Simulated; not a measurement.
# Be2Pd2Lu2, PBE: a self-consistent calculation at fixed positions

Program: an electronic-structure code (development build), plane waves with its own PAW datasets. The cell is a known structure type with other elements put in, at an estimated volume. It was generated, and needn't be a real material.

## Input

Lengths are in Å, energies in eV and positions fractional. Keys for the starting density, mixing and convergence are left out.

```yaml
crystal:
  lattice:
    - [4.141982, 0.0, 0.0]
    - [-2.070991, 3.587062, 0.0]
    - [0.0, 0.0, 6.719504]
  atoms:
    - { symbol: Be, position: [0.3333, 0.6667, 0.0] }
    - { symbol: Be, position: [0.6666, 0.3333, 0.5] }
    - { symbol: Pd, position: [0.0, 0.0, 0.159] }
    - { symbol: Pd, position: [0.0, 0.0, 0.659] }
    - { symbol: Lu, position: [0.3333, 0.6667, 0.391] }
    - { symbol: Lu, position: [0.6666, 0.3333, 0.891] }
kpoints:
  mp_grid: { grid: [5, 5, 3], shift: [0.0, 0.0, 0.0] }
magnetization:
  spin_polarized: false
scf:
  occupations: { method: fermi_dirac }
  lower_state_search: "off"
hamiltonian:
  pseudopotentials: { kind: paw }
  xc: pbe
basis:
  ecutwfc: 420
```

## Result

- Free energy: -43596.1130 eV per cell, -7266.0188 eV per atom (its zero depends on the PAW datasets)
- Energy extrapolated to zero smearing: -43596.0569 eV per cell
- Valence electrons: 90
- k-points at the start of the run: 24
- Spin: not polarised

Electrons near each atom are the smooth valence density's integral over a sphere (radii in Å: Be 1.31, Pd 1.40, Lu 1.40). The spheres may overlap, only waves up to 11 Å⁻¹ are summed, and the values aren't ionic charges.

| Atom | Electrons |
|---|---|
| Be 1 | 1.98 |
| Be 2 | 1.98 |
| Pd 3 | 17.33 |
| Pd 4 | 17.33 |
| Lu 5 | 23.05 |
| Lu 6 | 23.05 |

Long-wave Fourier components of the smooth valence density, as its integral over the cell times exp(-iG·r), in electrons:

| h k l | d, Å | Re | Im |
|---|---|---|---|
| 0 1 0 | 3.587 | 6.63 | 0.00 |
| 1 0 0 | 3.587 | 6.62 | -0.01 |
| 1 -1 0 | 3.587 | 6.62 | -0.01 |
| 0 0 2 | 3.360 | -1.66 | 12.7 |
| 0 1 1 | 3.164 | 19.4 | -22.6 |
| 0 1 -1 | 3.164 | -19.4 | -22.6 |
| 1 0 1 | 3.164 | -19.4 | 22.6 |
| 1 0 -1 | 3.164 | 19.3 | 22.6 |
| 1 -1 1 | 3.164 | 19.4 | -22.6 |
| 1 -1 -1 | 3.164 | -19.3 | -22.6 |
| 0 1 2 | 2.452 | -11.1 | -32.1 |
| 0 1 -2 | 2.452 | -11.1 | 32.1 |
| 1 0 2 | 2.452 | -11.1 | -32.1 |
| 1 0 -2 | 2.452 | -11.1 | 32.1 |

This state isn't known to be the ground state.
